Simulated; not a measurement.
# O4C4H2Li2, BLYP: a self-consistent calculation at fixed positions

Program: an electronic-structure code (development build), plane waves with its own PAW datasets. The cell matches entry 7115847 of the Crystallography Open Database, at 1.002 times its volume per atom.

## Input

Lengths are in Å, energies in eV and positions fractional. Keys for the starting density, mixing and convergence are left out.

```yaml
crystal:
  lattice:
    - [3.34171703, 0.0, 0.0]
    - [0.96836939, 4.83744363, 0.0]
    - [0.44109224, 1.65645767, 7.28014351]
  atoms:
    - { symbol: O, position: [0.89721, 0.81525, 0.71909] }
    - { symbol: O, position: [0.10279, 0.18475, 0.28091] }
    - { symbol: O, position: [0.59625, 0.27147, 0.64509] }
    - { symbol: O, position: [0.40375, 0.72853, 0.35491] }
    - { symbol: C, position: [0.7996, 0.06094, 0.75257] }
    - { symbol: C, position: [0.2004, 0.93906, 0.24743] }
    - { symbol: C, position: [0.9194, 0.10644, 0.93227] }
    - { symbol: C, position: [0.0806, 0.89356, 0.06773] }
    - { symbol: H, position: [0.867, 0.297, 0.9457] }
    - { symbol: H, position: [0.133, 0.703, 0.0543] }
    - { symbol: Li, position: [0.4499, 0.6788, 0.6228] }
    - { symbol: Li, position: [0.5501, 0.3212, 0.3772] }
kpoints:
  mp_grid: { grid: [6, 4, 3], shift: [0.5, 0.0, 0.0] }
magnetization:
  spin_polarized: false
scf:
  occupations: { method: fermi_dirac }
  lower_state_search: "off"
hamiltonian:
  pseudopotentials: { kind: paw }
  xc: blyp
basis:
  ecutwfc: 420
```

## Result

- Free energy: -3728.7905 eV per cell, -310.7325 eV per atom (its zero depends on the PAW datasets)
- Energy extrapolated to zero smearing: -3728.7905 eV per cell
- Valence electrons: 48
- k-points at the start of the run: 36
- Spin: not polarised

Electrons near each atom are the smooth valence density's integral over a sphere (radii in Å: O 0.95, C 1.06, H 0.66, Li 1.40). The spheres may overlap, only waves up to 11 Å⁻¹ are summed, and the values aren't ionic charges.

| Atom | Electrons |
|---|---|
| O 1 | 5.98 |
| O 2 | 5.98 |
| O 3 | 5.99 |
| O 4 | 5.99 |
| C 5 | 5.58 |
| C 6 | 5.58 |
| C 7 | 4.81 |
| C 8 | 4.81 |
| H 9 | 1.08 |
| H 10 | 1.08 |
| Li 11 | 3.47 |
| Li 12 | 3.47 |

Long-wave Fourier components of the smooth valence density, as its integral over the cell times exp(-iG·r), in electrons:

| h k l | d, Å | Re | Im |
|---|---|---|---|
| 0 0 1 | 7.280 | -4.62 | 0.00 |
| 0 1 0 | 4.717 | 10.9 | 0.00 |
| 0 1 1 | 4.433 | 5.74 | 0.00 |
| 0 0 2 | 3.640 | -11.7 | 0.00 |
| 0 1 -1 | 3.610 | 5.08 | 0.00 |
| 1 0 0 | 3.276 | 2.96 | 0.00 |
| 0 1 2 | 3.252 | -3.85 | 0.00 |
| 1 0 1 | 3.004 | -3.37 | 0.00 |
| 1 0 -1 | 2.971 | 24.1 | 0.00 |
| 1 1 0 | 2.965 | 14.5 | 0.00 |
| 1 1 1 | 2.905 | -14.4 | 0.00 |
| 0 1 -2 | 2.615 | -4.85 | 0.00 |
| 1 1 -1 | 2.610 | 12.5 | 0.00 |
| 1 1 2 | 2.493 | 8.19 | 0.00 |

This state isn't known to be the ground state.
